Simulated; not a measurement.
# Ag3Ca3As3, r2SCAN: a self-consistent calculation at fixed positions

Program: an electronic-structure code (development build), plane waves with its own PAW datasets. The cell is disordered. It was generated, and needn't be a real material.

## Input

Lengths are in Å, energies in eV and positions fractional. Keys for the starting density, mixing and convergence are left out.

```yaml
crystal:
  lattice:
    - [6.462262, -0.010712, -0.81544]
    - [0.176111, 6.012498, -0.007964]
    - [-1.056142, -1.00538, 5.651003]
  atoms:
    - { symbol: Ag, position: [0.970398, 0.030266, 0.202167] }
    - { symbol: Ag, position: [0.785073, 0.374482, 0.481275] }
    - { symbol: Ag, position: [0.38241, 0.300938, 0.565887] }
    - { symbol: Ca, position: [0.413645, 0.829127, 0.309603] }
    - { symbol: Ca, position: [0.191797, 0.74809, 0.713873] }
    - { symbol: Ca, position: [0.008167, 0.47908, 0.043741] }
    - { symbol: As, position: [0.568719, 0.471071, 0.036069] }
    - { symbol: As, position: [0.548536, 0.051057, 0.977883] }
    - { symbol: As, position: [0.794749, 0.96666, 0.71111] }
kpoints:
  mp_grid: { grid: [3, 3, 4], shift: [0.5, 0.0, 0.5] }
magnetization:
  spin_polarized: false
scf:
  occupations: { method: fermi_dirac }
  lower_state_search: "off"
hamiltonian:
  pseudopotentials: { kind: paw }
  xc: r2scan
basis:
  ecutwfc: 500
```

## Result

- Free energy: -42872.1127 eV per cell, -4763.5681 eV per atom (its zero depends on the PAW datasets)
- Energy extrapolated to zero smearing: -42872.0618 eV per cell
- Valence electrons: 132
- k-points at the start of the run: 18
- Spin: not polarised

Electrons near each atom are the smooth valence density's integral over a sphere (radii in Å: Ag 1.40, Ca 1.40, As 1.40). The spheres may overlap, only waves up to 11 Å⁻¹ are summed, and the values aren't ionic charges.

| Atom | Electrons |
|---|---|
| Ag 1 | 18.09 |
| Ag 2 | 18.00 |
| Ag 3 | 18.02 |
| Ca 4 | 8.55 |
| Ca 5 | 8.49 |
| Ca 6 | 8.41 |
| As 7 | 14.15 |
| As 8 | 14.15 |
| As 9 | 14.03 |

Long-wave Fourier components of the smooth valence density, as the integral over the cell of the density times exp(-iG·r), in electrons:

| h k l | d, Å | Re | Im |
|---|---|---|---|
| 1 0 0 | 6.210 | -9.26 | 18.4 |
| 0 1 0 | 5.916 | 7.65 | -20.8 |
| 0 0 1 | 5.477 | -1.42 | -1.46 |
| 1 0 -1 | 4.903 | -3.92 | 13.2 |
| 0 1 -1 | 4.434 | 10.6 | 12.9 |
| 1 -1 0 | 4.344 | -1.40 | -4.20 |
| 1 1 0 | 4.225 | 20.0 | 12.0 |
| 1 1 -1 | 4.061 | 24.6 | 15.5 |
| 0 1 1 | 3.702 | 6.42 | 10.9 |
| 1 0 1 | 3.605 | -2.41 | -5.16 |
| 1 -1 -1 | 3.542 | -2.90 | 10.5 |
| 1 -1 1 | 3.280 | -0.34 | 2.95 |
| 2 0 -1 | 3.135 | 35.0 | -5.43 |
| 2 0 0 | 3.105 | 12.0 | 15.5 |

This state isn't known to be the ground state.
